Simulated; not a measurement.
# P6Sr2SbBi, a composed functional: a self-consistent calculation at fixed positions

Program: an electronic-structure code (development build), plane waves with its own PAW datasets. The cell is a known structure type with other elements put in, at an estimated volume. It was generated, and needn't be a real material.

## Input

Lengths are in Å, energies in eV and positions fractional. Keys for the starting density, mixing and convergence are left out.

```yaml
crystal:
  lattice:
    - [6.551581, 0.0, 0.0]
    - [3.25815, 5.683983, 0.0]
    - [3.25815, 1.887852, 5.361315]
  atoms:
    - { symbol: P, position: [0.2319, 0.2984, 0.7271] }
    - { symbol: P, position: [0.7271, 0.2319, 0.2984] }
    - { symbol: P, position: [0.2984, 0.7271, 0.2319] }
    - { symbol: P, position: [0.7681, 0.7016, 0.2729] }
    - { symbol: P, position: [0.2729, 0.7681, 0.7016] }
    - { symbol: P, position: [0.7016, 0.2729, 0.7681] }
    - { symbol: Sr, position: [0.2566, 0.2566, 0.2566] }
    - { symbol: Sr, position: [0.7434, 0.7434, 0.7434] }
    - { symbol: Sb, position: [0.5, 0.5, 0.5] }
    - { symbol: Bi, position: [0.0, 0.0, 0.0] }
kpoints:
  mp_grid: { grid: [2, 2, 2], shift: [0, 0, 0] }
magnetization:
  spin_polarized: false
scf:
  occupations: { method: cold, width: 0.2137 }
hamiltonian:
  pseudopotentials: { kind: paw }
  xc: { preset: r2scan0, exx: 0.274 }
basis:
  ecutwfc: 500
```

## Result

The hybrid ran on the mesh above. Its free energy and density were then corrected to a 4×4×4 mesh, by adding the change that an r2SCAN run showed between the two meshes.

- Free energy: -30559.6824 eV per cell, -3055.9682 eV per atom (its zero depends on the PAW datasets)
- Valence electrons: 80
- k-points at the start of the run: 4
- Spin: not polarised

Electrons near each atom are the smooth valence density's integral over a sphere (radii in Å: P 1.39, Sr 1.40, Sb 1.40, Bi 1.40). The spheres may overlap, only waves up to 11 Å⁻¹ are summed, and the values aren't ionic charges.

| Atom | Electrons |
|---|---|
| P 1 | 4.86 |
| P 2 | 4.86 |
| P 3 | 4.86 |
| P 4 | 4.86 |
| P 5 | 4.86 |
| P 6 | 4.86 |
| Sr 7 | 8.04 |
| Sr 8 | 8.04 |
| Sb 9 | 14.59 |
| Bi 10 | 13.26 |

Long-wave Fourier components of the smooth valence density, as its integral over the cell times exp(-iG·r), in electrons:

| h k l | d, Å | Re | Im |
|---|---|---|---|
| 1 0 0 | 5.361 | -3.53 | 0.00 |
| 0 1 0 | 5.361 | -3.53 | 0.00 |
| 0 0 1 | 5.361 | -3.53 | 0.00 |
| 1 1 1 | 5.342 | 0.38 | 0.00 |
| 1 1 0 | 4.639 | 15.3 | 0.00 |
| 0 1 1 | 4.639 | 15.3 | 0.00 |
| 1 0 1 | 4.639 | 15.3 | 0.00 |
| 1 0 -1 | 3.285 | 23.8 | 0.00 |
| 1 -1 0 | 3.285 | 23.8 | 0.00 |
| 0 1 -1 | 3.285 | 23.8 | 0.00 |
| 1 2 1 | 3.276 | 23.8 | 0.00 |
| 2 1 1 | 3.276 | 23.8 | 0.00 |
| 1 1 2 | 3.276 | 23.8 | 0.00 |
| 1 -1 -1 | 2.801 | -1.18 | 0.00 |

This state isn't known to be the ground state.
